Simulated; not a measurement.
# NiF8K2Se4Y4, revPBE: a self-consistent calculation at fixed positions

Program: an electronic-structure code (development build), plane waves with its own PAW datasets. The cell is a stack of two films. It was generated, and needn't be a real material.

## Input

Lengths are in Å, energies in eV and positions fractional. Keys for the starting density, mixing and convergence are left out.

```yaml
crystal:
  lattice:
    - [4.064893, 0.003794, -0.000444]
    - [-1.013094, -6.615798, -0.00163]
    - [-0.001568, 0.003775, 14.346647]
  atoms:
    - { symbol: Ni, position: [0.499853, 0.543817, 0.07531] }
    - { symbol: F, position: [0.376305, 0.271616, 0.102836] }
    - { symbol: F, position: [0.692296, 0.781981, 0.026565] }
    - { symbol: K, position: [0.186363, 0.910367, 0.172889] }
    - { symbol: K, position: [0.882636, 0.350239, 0.251193] }
    - { symbol: F, position: [0.003898, 0.528996, 0.057026] }
    - { symbol: F, position: [0.568854, 0.601592, 0.213954] }
    - { symbol: Se, position: [0.333875, 0.59168, 0.41375] }
    - { symbol: Se, position: [0.79188, 0.101376, 0.512426] }
    - { symbol: Se, position: [0.32659, 0.609718, 0.746313] }
    - { symbol: Se, position: [0.802042, 0.054025, 0.849846] }
    - { symbol: "Y", position: [0.312746, 0.426546, 0.907804] }
    - { symbol: "Y", position: [0.813462, 0.324105, 0.688719] }
    - { symbol: "Y", position: [0.277804, 0.831021, 0.56643] }
    - { symbol: "Y", position: [0.790265, 0.885866, 0.352787] }
    - { symbol: F, position: [0.827874, 0.459882, 0.438273] }
    - { symbol: F, position: [0.306693, 0.255719, 0.487282] }
    - { symbol: F, position: [0.814938, 0.758827, 0.774797] }
    - { symbol: F, position: [0.297158, 0.947044, 0.832604] }
kpoints:
  mp_grid: { grid: [5, 3, 2], shift: [0.5, 0.0, 0.5] }
magnetization:
  spin_polarized: false
scf:
  occupations: { method: fermi_dirac }
  lower_state_search: "off"
hamiltonian:
  pseudopotentials: { kind: paw }
  xc: revpbe
total_charge: 2
basis:
  ecutwfc: 420
```

## Result

- Free energy: -52728.6333 eV per cell, -2775.1912 eV per atom (its zero depends on the PAW datasets)
- Energy extrapolated to zero smearing: -52728.4824 eV per cell
- Valence electrons: 198
- k-points at the start of the run: 15
- Spin: not polarised

Electrons near each atom are the smooth valence density's integral over a sphere (radii in Å: Ni 1.38, F 0.96, K 1.40, Se 1.40, Y 1.40). The spheres may overlap, only waves up to 11 Å⁻¹ are summed, and the values aren't ionic charges.

| Atom | Electrons |
|---|---|
| Ni 1 | 18.16 |
| F 2 | 6.69 |
| F 3 | 6.68 |
| K 4 | 7.82 |
| K 5 | 7.87 |
| F 6 | 6.67 |
| F 7 | 6.70 |
| Se 8 | 14.97 |
| Se 9 | 15.11 |
| Se 10 | 15.14 |
| Se 11 | 14.77 |
| Y 12 | 8.73 |
| Y 13 | 8.74 |
| Y 14 | 8.82 |
| Y 15 | 8.88 |
| F 16 | 6.64 |
| F 17 | 6.63 |
| F 18 | 6.66 |
| F 19 | 6.61 |

Long-wave Fourier components of the smooth valence density, as its integral over the cell times exp(-iG·r), in electrons:

| h k l | d, Å | Re | Im |
|---|---|---|---|
| 0 0 1 | 14.347 | 0.08 | 3.61 |
| 0 0 2 | 7.173 | 9.73 | 5.73 |
| 0 1 0 | 6.615 | -24.8 | 13.6 |
| 0 1 -1 | 6.008 | -16.0 | -10.4 |
| 0 1 1 | 6.006 | -12.8 | 25.3 |
| 0 1 -2 | 4.864 | -0.68 | -26.9 |
| 0 1 2 | 4.862 | -3.58 | 3.17 |
| 0 0 3 | 4.782 | -33.8 | -42.3 |
| 1 0 0 | 4.018 | -17.1 | 3.63 |
| 0 1 -3 | 3.877 | -50.1 | -26.1 |
| 0 1 3 | 3.874 | -8.60 | 54.9 |
| 1 0 -1 | 3.869 | -14.1 | -8.84 |
| 1 0 1 | 3.868 | -11.2 | 4.52 |
| 1 -1 0 | 3.692 | 10.8 | 39.4 |

This state isn't known to be the ground state.
